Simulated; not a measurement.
# Ba2ZnN2, a composed functional: a self-consistent calculation at fixed positions

Program: an electronic-structure code (development build), plane waves with its own PAW datasets. The cell is strained, with displaced atoms. It was generated, and needn't be a real material.

## Input

Lengths are in Å, energies in eV and positions fractional. Keys for the starting density, mixing and convergence are left out.

```yaml
crystal:
  lattice:
    - [-0.006632, 4.135257, -0.013809]
    - [4.171222, -0.006632, 0.007639]
    - [2.070285, 2.086022, -6.692186]
  atoms:
    - { symbol: Ba, position: [0.369898, 0.373552, 0.316678] }
    - { symbol: Ba, position: [0.659373, 0.647414, 0.672523] }
    - { symbol: Zn, position: [0.992292, 0.969241, 0.016838] }
    - { symbol: "N", position: [0.105565, 0.117078, 0.733912] }
    - { symbol: "N", position: [0.875652, 0.86857, 0.270207] }
kpoints:
  mp_grid: { grid: [5, 5, 3], shift: [0.0, 0.5, 0.0] }
magnetization:
  spin_polarized: false
scf:
  occupations: { method: fermi_dirac, width: 0.0723 }
  lower_state_search: "off"
hamiltonian:
  pseudopotentials: { kind: paw }
  xc: { exchange: { rpbe: 0.52, slater: 0.48 }, correlation: lyp }
basis:
  ecutwfc: 420
```

## Result

- Free energy: -15702.3020 eV per cell, -3140.4604 eV per atom (its zero depends on the PAW datasets)
- Energy extrapolated to zero smearing: -15702.3019 eV per cell
- Valence electrons: 42
- k-points at the start of the run: 38
- Spin: not polarised

Electrons near each atom are the smooth valence density's integral over a sphere (radii in Å: Ba 1.40, Zn 1.40, N 1.02). The spheres may overlap, only waves up to 11 Å⁻¹ are summed, and the values aren't ionic charges.

| Atom | Electrons |
|---|---|
| Ba 1 | 7.39 |
| Ba 2 | 7.40 |
| Zn 3 | 12.19 |
| N 4 | 4.66 |
| N 5 | 4.84 |

Long-wave Fourier components of the smooth valence density, as its integral over the cell times exp(-iG·r), in electrons:

| h k l | d, Å | Re | Im |
|---|---|---|---|
| 0 0 1 | 6.689 | 3.00 | -1.33 |
| 0 1 0 | 3.986 | 8.71 | 2.58 |
| 0 1 1 | 3.978 | 10.7 | 1.13 |
| 1 0 1 | 3.958 | 9.86 | -0.07 |
| 1 0 0 | 3.943 | 9.62 | 1.43 |
| 0 0 2 | 3.345 | -4.19 | -2.01 |
| 0 1 -1 | 3.052 | 9.36 | 1.50 |
| 1 0 2 | 3.042 | 9.14 | -1.75 |
| 0 1 2 | 3.041 | 9.46 | -0.26 |
| 1 0 -1 | 3.022 | 9.85 | 0.08 |
| 1 -1 0 | 2.941 | 21.7 | -1.28 |
| 1 1 1 | 2.932 | 21.2 | 0.97 |
| 1 -1 1 | 2.700 | 4.23 | -2.01 |
| 1 1 2 | 2.688 | 2.38 | 0.36 |

This state isn't known to be the ground state.
